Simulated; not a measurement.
# SmAl2B2, PBE: a self-consistent calculation at fixed positions

Program: an electronic-structure code (development build), plane waves with its own PAW datasets. The cell is a known structure type with other elements put in, at an estimated volume. It was generated, and needn't be a real material.

## Input

Lengths are in Å, energies in eV and positions fractional. Keys for the starting density, mixing and convergence are left out.

```yaml
crystal:
  lattice:
    - [3.896532, 0.0, 0.0]
    - [-1.948266, 3.374497, 0.0]
    - [0.0, 0.0, 6.234265]
  atoms:
    - { symbol: Sm, position: [0.0, 0.0, 0.0] }
    - { symbol: Al, position: [0.3333, 0.6667, 0.6418] }
    - { symbol: Al, position: [0.6667, 0.3333, 0.3582] }
    - { symbol: B, position: [0.3333, 0.6667, 0.2643] }
    - { symbol: B, position: [0.6667, 0.3333, 0.7357] }
kpoints:
  mp_grid: { grid: [5, 5, 3], shift: [0.0, 0.0, 0.5] }
magnetization:
  spin_polarized: false
scf:
  occupations: { method: fermi_dirac }
  lower_state_search: "off"
hamiltonian:
  pseudopotentials: { kind: paw }
  xc: pbe
basis:
  ecutwfc: 420
```

## Result

- Free energy: -9627.7216 eV per cell, -1925.5443 eV per atom (its zero depends on the PAW datasets)
- Energy extrapolated to zero smearing: -9627.3663 eV per cell
- Valence electrons: 28
- k-points at the start of the run: 24
- Spin: not polarised

Electrons near each atom are the smooth valence density's integral over a sphere (radii in Å: Sm 1.40, Al 1.40, B 1.15). The spheres may overlap, only waves up to 11 Å⁻¹ are summed, and the values aren't ionic charges.

| Atom | Electrons |
|---|---|
| Sm 1 | 13.72 |
| Al 2 | 2.22 |
| Al 3 | 2.22 |
| B 4 | 2.67 |
| B 5 | 2.67 |

Long-wave Fourier components of the smooth valence density, as its integral over the cell times exp(-iG·r), in electrons:

| h k l | d, Å | Re | Im |
|---|---|---|---|
| 0 0 1 | 6.234 | 10.5 | 0.00 |
| 0 1 0 | 3.374 | 7.11 | 0.00 |
| 1 0 0 | 3.374 | 7.11 | 0.00 |
| 1 -1 0 | 3.374 | 7.10 | 0.00 |
| 0 0 2 | 3.117 | 5.70 | 0.00 |
| 0 1 1 | 2.968 | 10.7 | 0.00 |
| 0 1 -1 | 2.968 | 7.14 | 0.00 |
| 1 0 1 | 2.968 | 7.14 | 0.00 |
| 1 0 -1 | 2.968 | 10.7 | 0.00 |
| 1 -1 1 | 2.968 | 10.7 | 0.00 |
| 1 -1 -1 | 2.968 | 7.15 | 0.00 |
| 0 1 2 | 2.290 | 6.85 | 0.00 |
| 0 1 -2 | 2.290 | 7.22 | 0.00 |
| 1 0 2 | 2.290 | 7.22 | 0.00 |

This state isn't known to be the ground state.
